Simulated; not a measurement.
# CdCa, PBEsol: a self-consistent calculation at fixed positions

Program: an electronic-structure code (development build), plane waves with its own PAW datasets. The cell is a known structure type with other elements put in, at an estimated volume. It was generated, and needn't be a real material.

## Input

Lengths are in Å, energies in eV and positions fractional. Keys for the starting density, mixing and convergence are left out.

```yaml
crystal:
  lattice:
    - [3.750793, 0.0, 0.0]
    - [0.0, 3.750793, 0.0]
    - [0.0, 0.0, 3.750793]
  atoms:
    - { symbol: Cd, position: [0.0, 0.0, 0.0] }
    - { symbol: Ca, position: [0.5, 0.5, 0.5] }
kpoints:
  mp_grid: { grid: [5, 5, 5], shift: [0.0, 0.0, 0.0] }
magnetization:
  spin_polarized: false
scf:
  occupations: { method: fermi_dirac }
  lower_state_search: "off"
hamiltonian:
  pseudopotentials: { kind: paw }
  xc: pbesol
basis:
  ecutwfc: 420
```

## Result

- Free energy: -9978.5657 eV per cell, -4989.2829 eV per atom (its zero depends on the PAW datasets)
- Energy extrapolated to zero smearing: -9978.5337 eV per cell
- Valence electrons: 30
- k-points at the start of the run: 10
- Spin: not polarised

Electrons near each atom are the smooth valence density's integral over a sphere (radii in Å: Cd 1.40, Ca 1.40). The spheres may overlap, only waves up to 11 Å⁻¹ are summed, and the values aren't ionic charges.

| Atom | Electrons |
|---|---|
| Cd 1 | 18.78 |
| Ca 2 | 8.45 |

Long-wave Fourier components of the smooth valence density, as its integral over the cell times exp(-iG·r), in electrons:

| h k l | d, Å | Re | Im |
|---|---|---|---|
| 0 0 1 | 3.751 | 8.76 | 0.00 |
| 0 1 0 | 3.751 | 8.76 | 0.00 |
| 1 0 0 | 3.751 | 8.76 | 0.00 |
| 0 1 1 | 2.652 | 17.2 | 0.00 |
| 0 1 -1 | 2.652 | 17.2 | 0.00 |
| 1 0 1 | 2.652 | 17.2 | 0.00 |
| 1 0 -1 | 2.652 | 17.2 | 0.00 |
| 1 1 0 | 2.652 | 17.2 | 0.00 |
| 1 -1 0 | 2.652 | 17.2 | 0.00 |
| 1 1 1 | 2.166 | 5.99 | 0.00 |
| 1 1 -1 | 2.166 | 5.99 | 0.00 |
| 1 -1 1 | 2.166 | 5.99 | 0.00 |
| 1 -1 -1 | 2.166 | 5.99 | 0.00 |
| 0 0 2 | 1.875 | 11.7 | 0.00 |

This state isn't known to be the ground state.
